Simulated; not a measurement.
# Co6As2, PBEsol with spin-orbit coupling: a self-consistent calculation at fixed positions

Program: an electronic-structure code (development build), plane waves with its own PAW datasets. The cell is a known structure type with other elements put in, then strained and with its atoms displaced. It was generated, and needn't be a real material.

## Input

Lengths are in Å, energies in eV and positions fractional. Keys for the starting density, mixing and convergence are left out.

```yaml
crystal:
  lattice:
    - [2.817835, 4.435107, -0.147308]
    - [-2.618074, 4.319775, -0.0467]
    - [-0.080383, -0.089493, 4.324544]
  atoms:
    - { symbol: Co, position: [0.814934, 0.877802, 0.275394] }
    - { symbol: Co, position: [0.149646, 0.727254, 0.730851] }
    - { symbol: Co, position: [0.277803, 0.852256, 0.252699] }
    - { symbol: Co, position: [0.125894, 0.173259, 0.751339] }
    - { symbol: Co, position: [0.856677, 0.284099, 0.266186] }
    - { symbol: Co, position: [0.696161, 0.171542, 0.735681] }
    - { symbol: As, position: [0.316664, 0.37607, 0.243041] }
    - { symbol: As, position: [0.716377, 0.644092, 0.718116] }
kpoints:
  mp_grid: { grid: [4, 4, 4], shift: [0.0, 0.5, 0.5] }
magnetization:
  noncollinear: true
  spin_orbit: true
scf:
  occupations: { method: methfessel_paxton, width: 0.082 }
hamiltonian:
  pseudopotentials: { kind: paw_fr }
  xc: pbesol
basis:
  ecutwfc: 420
```

## Result

- Free energy: -40182.8825 eV per cell, -5022.8603 eV per atom (its zero depends on the PAW datasets)
- Energy extrapolated to zero smearing: -40182.8824 eV per cell
- Valence electrons: 132
- k-points at the start of the run: 32
- Spin: spinor wavefunctions, with every site's spin moment under 0.01 μB

Electrons near each atom are the smooth valence density's integral over a sphere (radii in Å: Co 1.39, As 1.40). The spheres may overlap, only waves up to 11 Å⁻¹ are summed, and the values aren't ionic charges.

| Atom | Electrons |
|---|---|
| Co 1 | 16.93 |
| Co 2 | 16.95 |
| Co 3 | 16.92 |
| Co 4 | 17.00 |
| Co 5 | 17.06 |
| Co 6 | 16.93 |
| As 7 | 14.15 |
| As 8 | 14.25 |

Long-wave Fourier components of the smooth valence density, as its integral over the cell times exp(-iG·r), in electrons:

| h k l | d, Å | Re | Im |
|---|---|---|---|
| 1 0 0 | 4.704 | 19.3 | 2.92 |
| 0 1 0 | 4.526 | 11.7 | -2.78 |
| 1 1 0 | 4.372 | 18.0 | 0.82 |
| 0 0 1 | 4.319 | -8.86 | -0.12 |
| 1 0 -1 | 3.269 | 1.19 | -8.90 |
| 1 1 -1 | 3.139 | -4.94 | 0.62 |
| 0 1 1 | 3.138 | 0.84 | -5.69 |
| 0 1 -1 | 3.112 | -2.21 | -0.01 |
| 1 0 1 | 3.100 | -4.64 | -1.38 |
| 1 1 1 | 3.010 | 2.71 | -2.18 |
| 1 -1 0 | 2.715 | -4.14 | 3.57 |
| 2 1 0 | 2.615 | -2.18 | -13.1 |
| 1 2 0 | 2.523 | -1.42 | -0.78 |
| 2 0 0 | 2.352 | -45.1 | -3.04 |

A later search on this cell and these settings reached a lower state, so the state above isn't the ground state.
